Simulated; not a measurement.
# Mg2O2Si2, PBEsol: a self-consistent calculation at fixed positions

Program: an electronic-structure code (development build), plane waves with its own PAW datasets. The cell is a known structure type with other elements put in, at an estimated volume. It was generated, and needn't be a real material.

## Input

Lengths are in Å, energies in eV and positions fractional. Keys for the starting density, mixing and convergence are left out.

```yaml
crystal:
  lattice:
    - [3.730691, 0.0, 0.0]
    - [0.0, 3.730691, 0.0]
    - [0.0, 0.0, 6.368881]
  atoms:
    - { symbol: Mg, position: [0.0, 0.0, 0.0] }
    - { symbol: Mg, position: [0.5, 0.5, 0.0] }
    - { symbol: O, position: [0.5, 0.0, 0.661] }
    - { symbol: O, position: [0.0, 0.5, 0.339] }
    - { symbol: Si, position: [0.5, 0.0, 0.206] }
    - { symbol: Si, position: [0.0, 0.5, 0.794] }
kpoints:
  mp_grid: { grid: [5, 5, 3], shift: [0.0, 0.0, 0.5] }
magnetization:
  spin_polarized: false
scf:
  occupations: { method: fermi_dirac }
  lower_state_search: "off"
hamiltonian:
  pseudopotentials: { kind: paw }
  xc: pbesol
basis:
  ecutwfc: 420
```

## Result

- Free energy: -6175.8727 eV per cell, -1029.3121 eV per atom (its zero depends on the PAW datasets)
- Energy extrapolated to zero smearing: -6175.8173 eV per cell
- Valence electrons: 40
- k-points at the start of the run: 12
- Spin: not polarised

Electrons near each atom are the smooth valence density's integral over a sphere (radii in Å: Mg 1.40, O 0.95, Si 1.40). The spheres may overlap, only waves up to 11 Å⁻¹ are summed, and the values aren't ionic charges.

| Atom | Electrons |
|---|---|
| Mg 1 | 9.92 |
| Mg 2 | 9.92 |
| O 3 | 5.26 |
| O 4 | 5.26 |
| Si 5 | 3.21 |
| Si 6 | 3.21 |

Long-wave Fourier components of the smooth valence density, as its integral over the cell times exp(-iG·r), in electrons:

| h k l | d, Å | Re | Im |
|---|---|---|---|
| 0 0 1 | 6.369 | 13.6 | 0.00 |
| 0 1 1 | 3.219 | 0.00 | 5.52 |
| 0 1 -1 | 3.219 | 0.00 | -5.52 |
| 1 0 1 | 3.219 | 0.00 | -5.52 |
| 1 0 -1 | 3.219 | 0.00 | 5.52 |
| 0 0 2 | 3.184 | 8.98 | 0.00 |
| 1 1 0 | 2.638 | 4.20 | 0.00 |
| 1 -1 0 | 2.638 | 4.20 | 0.00 |
| 1 1 1 | 2.437 | 16.2 | 0.00 |
| 1 1 -1 | 2.437 | 16.2 | 0.00 |
| 1 -1 1 | 2.437 | 16.2 | 0.00 |
| 1 -1 -1 | 2.437 | 16.2 | 0.00 |
| 0 1 2 | 2.422 | 0.00 | -7.34 |
| 0 1 -2 | 2.422 | 0.00 | 7.34 |

This state isn't known to be the ground state.
